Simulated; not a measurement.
# F6PdZn, PBE with spin-orbit coupling: a self-consistent calculation at fixed positions

Program: an electronic-structure code (development build), plane waves with its own PAW datasets. The cell is strained, with displaced atoms. It was generated, and needn't be a real material.

## Input

Lengths are in Å, energies in eV and positions fractional. Keys for the starting density, mixing and convergence are left out.

```yaml
crystal:
  lattice:
    - [2.363407, 4.178074, -0.016452]
    - [-2.551602, 4.286729, 0.027544]
    - [0.022172, -2.815697, 4.707518]
  atoms:
    - { symbol: F, position: [0.257121, 0.633599, 0.808605] }
    - { symbol: F, position: [0.909195, 0.219775, 0.775028] }
    - { symbol: F, position: [0.633704, 0.899671, 0.77564] }
    - { symbol: F, position: [0.718102, 0.374122, 0.207268] }
    - { symbol: F, position: [0.101465, 0.748941, 0.213701] }
    - { symbol: F, position: [0.367476, 0.13973, 0.243449] }
    - { symbol: Pd, position: [0.972306, 0.986799, 0.963645], spin: 1, spin_axis: [0.00404, -0.51331, 0.85819] }
    - { symbol: Zn, position: [0.48383, 0.494103, 0.4929] }
kpoints:
  mp_grid: { grid: [5, 4, 4], shift: [0.5, 0.0, 0.5] }
magnetization:
  noncollinear: true
  spin_orbit: true
scf:
  occupations: { method: gaussian, width: 0.0211 }
hamiltonian:
  pseudopotentials: { kind: paw_fr }
  xc: pbe
basis:
  ecutwfc: 420
```

## Result

- Free energy: -15137.8401 eV per cell, -1892.2300 eV per atom (its zero depends on the PAW datasets)
- Energy extrapolated to zero smearing: -15137.8401 eV per cell
- Valence electrons: 72
- k-points at the start of the run: 80
- Spin: spinor wavefunctions, with every site's spin moment under 0.01 μB

Electrons near each atom are the smooth valence density's integral over a sphere (radii in Å: F 0.96, Pd 1.40, Zn 1.40). The spheres may overlap, only waves up to 11 Å⁻¹ are summed, and the values aren't ionic charges.

| Atom | Electrons |
|---|---|
| F 1 | 6.81 |
| F 2 | 6.84 |
| F 3 | 6.93 |
| F 4 | 6.71 |
| F 5 | 6.74 |
| F 6 | 6.71 |
| Pd 7 | 19.60 |
| Zn 8 | 11.42 |

Long-wave Fourier components of the smooth valence density, as its integral over the cell times exp(-iG·r), in electrons:

| h k l | d, Å | Re | Im |
|---|---|---|---|
| 0 0 1 | 4.711 | 11.9 | 2.41 |
| 0 1 0 | 4.160 | 5.72 | -0.08 |
| 1 1 -1 | 4.050 | 6.08 | 0.30 |
| 1 0 0 | 3.982 | 4.26 | 0.92 |
| 0 1 -1 | 3.666 | 25.0 | -3.05 |
| 1 1 0 | 3.632 | 26.7 | 7.02 |
| 1 0 -1 | 3.612 | 26.5 | -1.81 |
| 0 1 1 | 2.760 | 12.6 | 7.15 |
| 1 1 -2 | 2.709 | 16.1 | -2.16 |
| 1 0 1 | 2.677 | 14.2 | 5.98 |
| 1 2 -1 | 2.493 | 1.14 | 2.23 |
| 1 -1 0 | 2.455 | 6.41 | 1.37 |
| 2 1 -1 | 2.400 | 2.54 | 2.64 |
| 0 0 2 | 2.355 | -9.67 | 5.89 |

This state isn't known to be the ground state.
